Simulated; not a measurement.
# Hg4I2, r2SCAN: a self-consistent calculation at fixed positions

Program: an electronic-structure code (development build), plane waves with its own PAW datasets. The cell is disordered. It was generated, and needn't be a real material.

## Input

Lengths are in Å, energies in eV and positions fractional. Keys for the starting density, mixing and convergence are left out.

```yaml
crystal:
  lattice:
    - [4.730167, -0.636951, -1.037532]
    - [0.48095, 6.005503, -0.601643]
    - [0.261074, 0.787596, 5.954641]
  atoms:
    - { symbol: Hg, position: [0.581611, 0.459344, 0.481131] }
    - { symbol: Hg, position: [0.177322, 0.173615, 0.796369] }
    - { symbol: Hg, position: [0.019285, 0.242413, 0.261138] }
    - { symbol: Hg, position: [0.634277, 0.959793, 0.536085] }
    - { symbol: I, position: [0.064835, 0.743467, 0.291889] }
    - { symbol: I, position: [0.399193, 0.664564, 0.898637] }
kpoints:
  mp_grid: { grid: [4, 3, 3], shift: [0.5, 0.0, 0.0] }
magnetization:
  spin_polarized: false
scf:
  occupations: { method: fermi_dirac }
  lower_state_search: "off"
hamiltonian:
  pseudopotentials: { kind: paw }
  xc: r2scan
basis:
  ecutwfc: 500
```

## Result

- Free energy: -70366.4195 eV per cell, -11727.7366 eV per atom (its zero depends on the PAW datasets)
- Energy extrapolated to zero smearing: -70366.3823 eV per cell
- Valence electrons: 114
- k-points at the start of the run: 18
- Spin: not polarised

Electrons near each atom are the smooth valence density's integral over a sphere (radii in Å: Hg 1.40, I 1.40). The spheres may overlap, only waves up to 11 Å⁻¹ are summed, and the values aren't ionic charges.

| Atom | Electrons |
|---|---|
| Hg 1 | 18.54 |
| Hg 2 | 18.52 |
| Hg 3 | 18.55 |
| Hg 4 | 18.54 |
| I 5 | 15.09 |
| I 6 | 15.07 |

Long-wave Fourier components of the smooth valence density, as its integral over the cell times exp(-iG·r), in electrons:

| h k l | d, Å | Re | Im |
|---|---|---|---|
| 0 1 0 | 6.049 | 0.85 | -5.94 |
| 0 0 1 | 5.905 | -22.6 | -4.17 |
| 1 0 0 | 4.798 | -0.13 | -9.78 |
| 0 1 1 | 4.290 | -0.73 | 10.8 |
| 0 1 -1 | 4.164 | -4.93 | -5.09 |
| 1 0 -1 | 4.114 | 3.62 | -0.57 |
| 1 -1 0 | 3.806 | 14.7 | 18.2 |
| 1 1 0 | 3.714 | 7.49 | -15.3 |
| 1 -1 -1 | 3.471 | 7.06 | -4.22 |
| 1 0 1 | 3.427 | 20.2 | -48.1 |
| 1 1 -1 | 3.337 | -4.52 | -3.78 |
| 0 2 0 | 3.025 | -12.8 | -9.07 |
| 1 -1 1 | 2.983 | -5.15 | 18.4 |
| 1 1 1 | 2.981 | 9.14 | -19.1 |

This state isn't known to be the ground state.
